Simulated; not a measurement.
# DyPd3B, r2SCAN: a self-consistent calculation at fixed positions

Program: an electronic-structure code (development build), plane waves with its own PAW datasets. The cell matches entry 1511090 of the Crystallography Open Database, at 1.031 times its volume per atom.

## Input

Lengths are in Å, energies in eV and positions fractional. Keys for the starting density, mixing and convergence are left out.

```yaml
crystal:
  lattice:
    - [4.174115, 0.0, 0.0]
    - [0.0, 4.174115, 0.0]
    - [0.0, 0.0, 4.174115]
  atoms:
    - { symbol: Dy, position: [0.0, 0.0, 0.0] }
    - { symbol: Pd, position: [0.0, 0.5, 0.5] }
    - { symbol: Pd, position: [0.5, 0.0, 0.5] }
    - { symbol: Pd, position: [0.5, 0.5, 0.0] }
    - { symbol: B, position: [0.5, 0.5, 0.5] }
kpoints:
  mp_grid: { grid: [4, 4, 4], shift: [0.5, 0.5, 0.5] }
magnetization:
  spin_polarized: false
scf:
  occupations: { method: fermi_dirac }
  lower_state_search: standard
hamiltonian:
  pseudopotentials: { kind: paw }
  xc: r2scan
basis:
  ecutwfc: 500
```

## Result

- Free energy: -31730.0607 eV per cell, -6346.0121 eV per atom (its zero depends on the PAW datasets)
- Energy extrapolated to zero smearing: -31729.8672 eV per cell
- Valence electrons: 77
- k-points at the start of the run: 32 (the crystal's symmetry wasn't imposed)
- Spin: not polarised

Electrons near each atom are the smooth valence density's integral over a sphere (radii in Å: Dy 1.40, Pd 1.40, B 1.15). The spheres may overlap, only waves up to 11 Å⁻¹ are summed, and the values aren't ionic charges.

| Atom | Electrons |
|---|---|
| Dy 1 | 17.95 |
| Pd 2 | 17.66 |
| Pd 3 | 17.66 |
| Pd 4 | 17.66 |
| B 5 | 3.39 |

Long-wave Fourier components of the smooth valence density, as its integral over the cell times exp(-iG·r), in electrons:

| h k l | d, Å | Re | Im |
|---|---|---|---|
| 0 0 1 | 4.174 | -0.94 | 0.00 |
| 0 1 0 | 4.174 | -0.94 | 0.00 |
| 1 0 0 | 4.174 | -0.94 | 0.00 |
| 0 1 1 | 2.951 | 2.27 | 0.00 |
| 0 1 -1 | 2.951 | 2.27 | 0.00 |
| 1 0 1 | 2.951 | 2.27 | 0.00 |
| 1 0 -1 | 2.951 | 2.27 | 0.00 |
| 1 1 0 | 2.951 | 2.27 | 0.00 |
| 1 -1 0 | 2.951 | 2.27 | 0.00 |
| 1 1 1 | 2.410 | 38.0 | 0.00 |
| 1 1 -1 | 2.410 | 38.0 | 0.00 |
| 1 -1 1 | 2.410 | 38.0 | 0.00 |
| 1 -1 -1 | 2.410 | 38.0 | 0.00 |
| 0 0 2 | 2.087 | 33.2 | 0.00 |

This state isn't known to be the ground state.
